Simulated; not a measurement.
# Sc2Zn2Si2, r2SCAN: a self-consistent calculation at fixed positions

Program: an electronic-structure code (development build), plane waves with its own PAW datasets. The cell is a known structure type with other elements put in, at an estimated volume, with no exact symmetry. It was generated, and needn't be a real material.

## Input

Lengths are in Å, energies in eV and positions fractional. Keys for the starting density, mixing and convergence are left out.

```yaml
crystal:
  lattice:
    - [2.22029578, 3.75843092, 0.04078339]
    - [-2.18105624, 3.7357768, 0.05990799]
    - [-0.03075435, 0.09348475, 6.98952509]
  atoms:
    - { symbol: Sc, position: [0.027576, 0.029084, 0.227738] }
    - { symbol: Sc, position: [0.970517, 0.024203, 0.785547] }
    - { symbol: Zn, position: [0.292758, 0.347747, 0.056238] }
    - { symbol: Zn, position: [0.635841, 0.61919, 0.588089] }
    - { symbol: Si, position: [0.264257, 0.398333, 0.520536] }
    - { symbol: Si, position: [0.686364, 0.62578, 0.98107] }
kpoints:
  mp_grid: { grid: [5, 5, 3], shift: [0.0, 0.0, 0.0] }
magnetization:
  spin_polarized: false
scf:
  occupations: { method: tetrahedron }
  lower_state_search: "off"
hamiltonian:
  pseudopotentials: { kind: paw }
  xc: r2scan
basis:
  ecutwfc: 500
```

## Result

- Free energy: -12212.0145 eV per cell, -2035.3358 eV per atom (its zero depends on the PAW datasets)
- Valence electrons: 54
- k-points at the start of the run: 38
- Spin: not polarised

Electrons near each atom are the smooth valence density's integral over a sphere (radii in Å: Sc 1.40, Zn 1.40, Si 1.40). The spheres may overlap, only waves up to 11 Å⁻¹ are summed, and the values aren't ionic charges.

| Atom | Electrons |
|---|---|
| Sc 1 | 9.44 |
| Sc 2 | 9.54 |
| Zn 3 | 11.50 |
| Zn 4 | 11.48 |
| Si 5 | 3.22 |
| Si 6 | 3.38 |

Long-wave Fourier components of the smooth valence density, as its integral over the cell times exp(-iG·r), in electrons:

| h k l | d, Å | Re | Im |
|---|---|---|---|
| 0 0 1 | 6.987 | 4.50 | 2.63 |
| 1 0 0 | 3.812 | 5.19 | -2.07 |
| 0 1 0 | 3.777 | -0.41 | -3.62 |
| 1 1 0 | 3.746 | 6.47 | -4.66 |
| 0 0 2 | 3.494 | 0.95 | -13.1 |
| 1 0 1 | 3.355 | -4.10 | -13.4 |
| 0 1 1 | 3.353 | -2.58 | -12.6 |
| 1 1 1 | 3.339 | 2.07 | 13.2 |
| 1 0 -1 | 3.338 | 13.8 | -8.51 |
| 0 1 -1 | 3.294 | 9.23 | -8.63 |
| 1 1 -1 | 3.265 | -6.89 | 9.16 |
| 0 1 2 | 2.592 | -16.3 | 8.13 |
| 1 1 2 | 2.590 | -17.5 | 7.02 |
| 1 0 2 | 2.583 | -14.7 | 3.56 |

This state isn't known to be the ground state.
